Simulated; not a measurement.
# K12F11, PBE: a self-consistent calculation at fixed positions

Program: an electronic-structure code (development build), plane waves with its own PAW datasets. The cell is a crystal's, with a point defect. It was generated, and needn't be a real material.

## Input

Lengths are in Å, energies in eV and positions fractional. Keys for the starting density, mixing and convergence are left out.

```yaml
crystal:
  lattice:
    - [0.0, 5.33357903, 5.33357903]
    - [5.33357903, 0.0, 5.33357903]
    - [8.00036854, 8.00036854, 0.0]
  atoms:
    - { symbol: K, position: [0.0, 0.0, 0.0] }
    - { symbol: K, position: [0.0, 0.0, 0.333333333] }
    - { symbol: K, position: [0.008761289, 0.008761289, 0.660825807], spin: 0.1667 }
    - { symbol: K, position: [0.008761289, 0.491238711, 0.00584086], spin: 0.1667 }
    - { symbol: K, position: [0.0, 0.5, 0.333333333] }
    - { symbol: K, position: [0.008761289, 0.491238711, 0.660825807], spin: 0.1667 }
    - { symbol: K, position: [0.491238711, 0.008761289, 0.00584086], spin: 0.1667 }
    - { symbol: K, position: [0.5, 0.0, 0.333333333] }
    - { symbol: K, position: [0.491238711, 0.008761289, 0.660825807], spin: 0.1667 }
    - { symbol: K, position: [0.491238711, 0.491238711, 0.00584086], spin: 0.1667 }
    - { symbol: K, position: [0.5, 0.5, 0.333333333] }
    - { symbol: K, position: [0.5, 0.5, 0.666666667] }
    - { symbol: F, position: [0.25, 0.25, 0.166666667] }
    - { symbol: F, position: [0.25, 0.25, 0.5] }
    - { symbol: F, position: [0.25, 0.25, 0.833333333] }
    - { symbol: F, position: [0.25, 0.75, 0.166666667] }
    - { symbol: F, position: [0.25, 0.75, 0.5] }
    - { symbol: F, position: [0.25, 0.75, 0.833333333] }
    - { symbol: F, position: [0.75, 0.25, 0.166666667] }
    - { symbol: F, position: [0.75, 0.25, 0.5] }
    - { symbol: F, position: [0.75, 0.25, 0.833333333] }
    - { symbol: F, position: [0.75, 0.75, 0.166666667] }
    - { symbol: F, position: [0.75, 0.75, 0.5] }
kpoints:
  mp_grid: { grid: [3, 3, 2], shift: [0.5, 0.5, 0.5] }
magnetization:
  spin_polarized: true
scf:
  occupations: { method: fermi_dirac }
hamiltonian:
  pseudopotentials: { kind: paw }
  xc: pbe
basis:
  ecutwfc: 420
```

## Result

- Free energy: -27373.5944 eV per cell, -1190.1563 eV per atom (its zero depends on the PAW datasets)
- Energy extrapolated to zero smearing: -27373.5807 eV per cell
- Valence electrons: 185
- k-points at the start of the run: 6
- Spin: collinear
- Total spin moment of the cell: about 0.9 μB

Electrons near each atom are the smooth valence density's integral over a sphere (radii in Å: K 1.40, F 0.96). The spheres may overlap, only waves up to 11 Å⁻¹ are summed, and the values aren't ionic charges. The spin moments are the program's own, from other spheres that don't overlap.

| Atom | Electrons | Spin moment, μB |
|---|---|---|
| K 1 | 7.88 | 0.00 |
| K 2 | 7.88 | 0.00 |
| K 3 | 7.88 | 0.01 |
| K 4 | 7.88 | 0.01 |
| K 5 | 7.88 | 0.00 |
| K 6 | 7.88 | 0.01 |
| K 7 | 7.88 | 0.01 |
| K 8 | 7.88 | 0.00 |
| K 9 | 7.88 | 0.01 |
| K 10 | 7.88 | 0.01 |
| K 11 | 7.88 | 0.00 |
| K 12 | 7.88 | 0.00 |
| F 13 | 6.70 | 0.00 |
| F 14 | 6.70 | 0.00 |
| F 15 | 6.69 | 0.01 |
| F 16 | 6.69 | 0.00 |
| F 17 | 6.69 | 0.00 |
| F 18 | 6.69 | 0.01 |
| F 19 | 6.69 | 0.00 |
| F 20 | 6.69 | 0.00 |
| F 21 | 6.69 | 0.01 |
| F 22 | 6.69 | 0.00 |
| F 23 | 6.69 | 0.00 |

Long-wave Fourier components of the smooth valence density, as its integral over the cell times exp(-iG·r), in electrons:

| h k l | d, Å | Re | Im |
|---|---|---|---|
| 0 0 1 | 9.238 | -4.20 | -7.28 |
| 1 1 1 | 6.532 | 4.31 | 7.46 |
| 0 1 0 | 6.159 | 0.00 | -9.10 |
| 1 0 0 | 6.159 | 0.00 | -9.10 |
| 0 1 1 | 6.159 | 6.57 | -3.79 |
| 1 0 1 | 6.159 | 6.57 | -3.79 |
| 1 1 0 | 5.334 | 6.50 | 0.00 |
| 1 1 2 | 5.334 | -4.38 | 7.59 |
| 0 0 2 | 4.619 | 4.44 | -7.68 |
| 0 1 -1 | 4.481 | -6.57 | -3.79 |
| 1 0 -1 | 4.481 | -6.57 | -3.79 |
| 0 1 2 | 4.481 | 4.92 | 2.84 |
| 1 0 2 | 4.481 | 4.92 | 2.84 |
| 1 -1 0 | 3.771 | -5.91 | 0.00 |

This state isn't known to be the ground state.
